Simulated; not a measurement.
# Mg3Tb3Ga3, PBE +U: a self-consistent calculation at fixed positions

Program: an electronic-structure code (development build), plane waves with its own PAW datasets. The cell is a known structure type with other elements put in, at an estimated volume. It was generated, and needn't be a real material.

## Input

Lengths are in Å, energies in eV and positions fractional. Keys for the starting density, mixing and convergence are left out.

```yaml
crystal:
  lattice:
    - [3.693401, 6.397155, 0.0]
    - [-3.693401, 6.397155, 0.0]
    - [0.0, 0.0, 4.501991]
  atoms:
    - { symbol: Mg, position: [0.2433, 0.7567, 0.5] }
    - { symbol: Mg, position: [0.7567, 0.0, 0.5] }
    - { symbol: Mg, position: [0.0, 0.2433, 0.5] }
    - { symbol: Tb, position: [0.57157, 0.42843, 0.0] }
    - { symbol: Tb, position: [0.42843, 0.0, 0.0] }
    - { symbol: Tb, position: [0.0, 0.57157, 0.0] }
    - { symbol: Ga, position: [0.6667, 0.6666, 0.5] }
    - { symbol: Ga, position: [0.3333, 0.3334, 0.5] }
    - { symbol: Ga, position: [0.0, 0.0, 0.0] }
kpoints:
  mp_grid: { grid: [3, 3, 4], shift: [0.0, 0.0, 0.5] }
magnetization:
  spin_polarized: false
scf:
  occupations: { method: cold, width: 0.0694 }
hamiltonian:
  pseudopotentials: { kind: paw }
  xc: pbe
  hubbard:
    projectors: all-electron-ortho-atomic
    sites: [{ species: Tb, l: f, u_eff: 4.89 }]
basis:
  ecutwfc: 420
```

## Result

- Free energy: -46935.7275 eV per cell, -5215.0808 eV per atom (its zero depends on the PAW datasets)
- Energy extrapolated to zero smearing: -46935.7271 eV per cell
- Valence electrons: 126
- k-points at the start of the run: 18 (the crystal's symmetry wasn't imposed)
- Spin: not polarised

Electrons near each atom are the smooth valence density's integral over a sphere (radii in Å: Mg 1.40, Tb 1.40, Ga 1.40). The spheres may overlap, only waves up to 11 Å⁻¹ are summed, and the values aren't ionic charges.

| Atom | Electrons |
|---|---|
| Mg 1 | 8.95 |
| Mg 2 | 8.95 |
| Mg 3 | 8.95 |
| Tb 4 | 16.73 |
| Tb 5 | 16.73 |
| Tb 6 | 16.73 |
| Ga 7 | 12.07 |
| Ga 8 | 12.07 |
| Ga 9 | 12.03 |

Eigenvalues of the Hubbard occupation matrices (for one spin):

- Tb 4 4f: 0.01 0.01 0.14 1.00 1.00 1.00 1.00
- Tb 5 4f: 0.01 0.01 0.14 1.00 1.00 1.00 1.00
- Tb 6 4f: 0.01 0.01 0.14 1.00 1.00 1.00 1.00

Long-wave Fourier components of the smooth valence density, as its integral over the cell times exp(-iG·r), in electrons:

| h k l | d, Å | Re | Im |
|---|---|---|---|
| 0 1 0 | 6.397 | -3.55 | 0.00 |
| 1 0 0 | 6.397 | -3.54 | 0.00 |
| 1 1 0 | 6.397 | -3.54 | 0.00 |
| 0 0 1 | 4.502 | 8.29 | 0.00 |
| 1 -1 0 | 3.693 | 7.82 | -7.08 |
| 1 2 0 | 3.693 | 7.82 | -7.08 |
| 2 1 0 | 3.693 | 7.82 | 7.08 |
| 0 1 1 | 3.682 | 1.23 | 0.00 |
| 0 1 -1 | 3.682 | 1.21 | 0.00 |
| 1 0 1 | 3.682 | 1.22 | 0.00 |
| 1 0 -1 | 3.682 | 1.20 | 0.00 |
| 1 1 1 | 3.682 | 1.19 | 0.00 |
| 1 1 -1 | 3.682 | 1.22 | 0.00 |
| 0 2 0 | 3.199 | 19.8 | 0.00 |

This state isn't known to be the ground state.
